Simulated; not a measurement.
# Pb2Rh2HgIn, a composed functional: a self-consistent calculation at fixed positions

Program: an electronic-structure code (development build), plane waves with its own PAW datasets. The cell is a stack of two films. It was generated, and needn't be a real material.

## Input

Lengths are in Å, energies in eV and positions fractional. Keys for the starting density, mixing and convergence are left out.

```yaml
crystal:
  lattice:
    - [3.447883, 0.00114, -0.003674]
    - [0.868143, -3.234908, -0.010868]
    - [-0.012699, 0.036851, 11.943247]
  atoms:
    - { symbol: Pb, position: [0.562675, 0.347636, 0.084948], spin: 0.0 }
    - { symbol: Pb, position: [0.48389, 0.471894, 0.361875], spin: 0.0 }
    - { symbol: Rh, position: [0.962412, 0.960157, 0.210477], spin: 1.0 }
    - { symbol: Rh, position: [0.035433, 0.007435, 0.523845], spin: 1.0 }
    - { symbol: Hg, position: [0.241038, 0.460578, 0.713162], spin: 0.0 }
    - { symbol: In, position: [0.557481, 0.741744, 0.876791], spin: 0.0 }
kpoints:
  mp_grid: { grid: [5, 6, 2], shift: [0.5, 0.0, 0.5] }
magnetization:
  spin_polarized: true
scf:
  occupations: { method: fermi_dirac }
hamiltonian:
  pseudopotentials: { kind: paw }
  xc: { exchange: r2scan, correlation: pbesol }
basis:
  ecutwfc: 500
```

## Result

- Free energy: -56177.3059 eV per cell, -9362.8843 eV per atom (its zero depends on the PAW datasets)
- Energy extrapolated to zero smearing: -56177.2489 eV per cell
- Valence electrons: 95
- k-points at the start of the run: 30
- Spin: collinear, with every site's spin moment under 0.01 μB

Electrons near each atom are the smooth valence density's integral over a sphere (radii in Å: Pb 1.40, Rh 1.40, Hg 1.40, In 1.40). The spheres may overlap, only waves up to 11 Å⁻¹ are summed, and the values aren't ionic charges.

| Atom | Electrons |
|---|---|
| Pb 1 | 12.42 |
| Pb 2 | 12.08 |
| Rh 3 | 16.61 |
| Rh 4 | 15.97 |
| Hg 5 | 18.67 |
| In 6 | 11.55 |

Long-wave Fourier components of the smooth valence density, as its integral over the cell times exp(-iG·r), in electrons:

| h k l | d, Å | Re | Im |
|---|---|---|---|
| 0 0 1 | 11.943 | -4.93 | -2.95 |
| 0 0 2 | 5.971 | -10.6 | -7.17 |
| 0 0 3 | 3.981 | -9.36 | -4.03 |
| 1 0 0 | 3.330 | -0.09 | -8.09 |
| 0 1 0 | 3.235 | -3.35 | -0.94 |
| 1 0 -1 | 3.208 | -29.7 | 15.1 |
| 1 0 1 | 3.208 | -0.15 | 7.56 |
| 0 1 -1 | 3.127 | -0.69 | 16.1 |
| 0 1 1 | 3.118 | -8.58 | -10.3 |
| 0 0 4 | 2.986 | 3.76 | 4.58 |
| 1 0 -2 | 2.909 | 2.25 | 24.3 |
| 1 0 2 | 2.908 | -6.40 | -8.31 |
| 0 1 -2 | 2.852 | 21.8 | 3.88 |
| 0 1 2 | 2.837 | -0.73 | -8.76 |

This state isn't known to be the ground state.
